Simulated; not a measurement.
# Fe6Ge6Mg, a composed functional +U: a self-consistent calculation at fixed positions

Program: an electronic-structure code (development build), plane waves with its own PAW datasets. The cell matches entry 1535623 of the Crystallography Open Database, at 0.997 times its volume per atom.

## Input

Lengths are in Å, energies in eV and positions fractional. Keys for the starting density, mixing and convergence are left out.

```yaml
crystal:
  lattice:
    - [2.530599, 4.383126, 0.0]
    - [-2.530599, 4.383126, 0.0]
    - [0.0, 0.0, 8.035789]
  atoms:
    - { symbol: Fe, position: [0.5, 0.5, 0.2496] }
    - { symbol: Fe, position: [0.5, 0.0, 0.2496] }
    - { symbol: Fe, position: [0.0, 0.5, 0.2496] }
    - { symbol: Fe, position: [0.0, 0.5, 0.7504] }
    - { symbol: Fe, position: [0.5, 0.0, 0.7504] }
    - { symbol: Fe, position: [0.5, 0.5, 0.7504] }
    - { symbol: Ge, position: [0.3333, 0.3334, 0.0] }
    - { symbol: Ge, position: [0.6666, 0.6667, 0.0] }
    - { symbol: Mg, position: [0.0, 0.0, 0.0] }
    - { symbol: Ge, position: [0.0, 0.0, 0.3408] }
    - { symbol: Ge, position: [0.0, 0.0, 0.6592] }
    - { symbol: Ge, position: [0.3333, 0.3334, 0.5] }
    - { symbol: Ge, position: [0.6666, 0.6667, 0.5] }
kpoints:
  mp_grid: { grid: [4, 4, 3], shift: [0.0, 0.0, 0.0] }
magnetization:
  spin_polarized: false
scf:
  occupations: { method: fermi_dirac }
  lower_state_search: "off"
hamiltonian:
  pseudopotentials: { kind: paw }
  xc: { exchange: { rpbe: 0.89, pbe: 0.11 }, correlation: lyp }
  hubbard:
    projectors: all-electron-ortho-atomic
    sites: [{ species: Fe, l: d, u_eff: 6.41 }]
basis:
  ecutwfc: 420
```

## Result

- Free energy: -54603.0255 eV per cell, -4200.2327 eV per atom (its zero depends on the PAW datasets)
- Energy extrapolated to zero smearing: -54602.8959 eV per cell
- Valence electrons: 190
- k-points at the start of the run: 14
- Spin: not polarised

Electrons near each atom are the smooth valence density's integral over a sphere (radii in Å: Fe 1.40, Ge 1.40, Mg 1.40). The spheres may overlap, only waves up to 11 Å⁻¹ are summed, and the values aren't ionic charges.

| Atom | Electrons |
|---|---|
| Fe 1 | 16.15 |
| Fe 2 | 16.14 |
| Fe 3 | 16.14 |
| Fe 4 | 16.14 |
| Fe 5 | 16.14 |
| Fe 6 | 16.15 |
| Ge 7 | 13.28 |
| Ge 8 | 13.28 |
| Mg 9 | 8.92 |
| Ge 10 | 13.19 |
| Ge 11 | 13.19 |
| Ge 12 | 13.23 |
| Ge 13 | 13.23 |

Eigenvalues of the Hubbard occupation matrices (for one spin):

- Fe 1 3d: 0.21 0.67 0.81 0.93 0.94
- Fe 2 3d: 0.21 0.67 0.81 0.93 0.94
- Fe 3 3d: 0.21 0.67 0.81 0.93 0.94
- Fe 4 3d: 0.21 0.67 0.81 0.93 0.94
- Fe 5 3d: 0.21 0.67 0.81 0.93 0.94
- Fe 6 3d: 0.21 0.67 0.81 0.93 0.94

Long-wave Fourier components of the smooth valence density, as its integral over the cell times exp(-iG·r), in electrons:

| h k l | d, Å | Re | Im |
|---|---|---|---|
| 0 0 1 | 8.036 | -4.66 | 0.00 |
| 0 1 0 | 4.383 | -19.0 | 0.01 |
| 1 0 0 | 4.383 | -19.0 | -0.01 |
| 1 1 0 | 4.383 | -19.0 | 0.00 |
| 0 0 2 | 4.018 | -36.1 | 0.00 |
| 0 1 1 | 3.848 | -4.16 | 0.00 |
| 0 1 -1 | 3.848 | -4.16 | 0.00 |
| 1 0 1 | 3.848 | -4.16 | 0.00 |
| 1 0 -1 | 3.848 | -4.16 | 0.00 |
| 1 1 1 | 3.848 | -4.16 | 0.00 |
| 1 1 -1 | 3.848 | -4.16 | 0.00 |
| 0 1 2 | 2.962 | 2.73 | 0.01 |
| 0 1 -2 | 2.962 | 2.73 | 0.01 |
| 1 0 2 | 2.962 | 2.73 | -0.01 |

A later search on this cell and these settings reached a lower state, so the state above isn't the ground state.
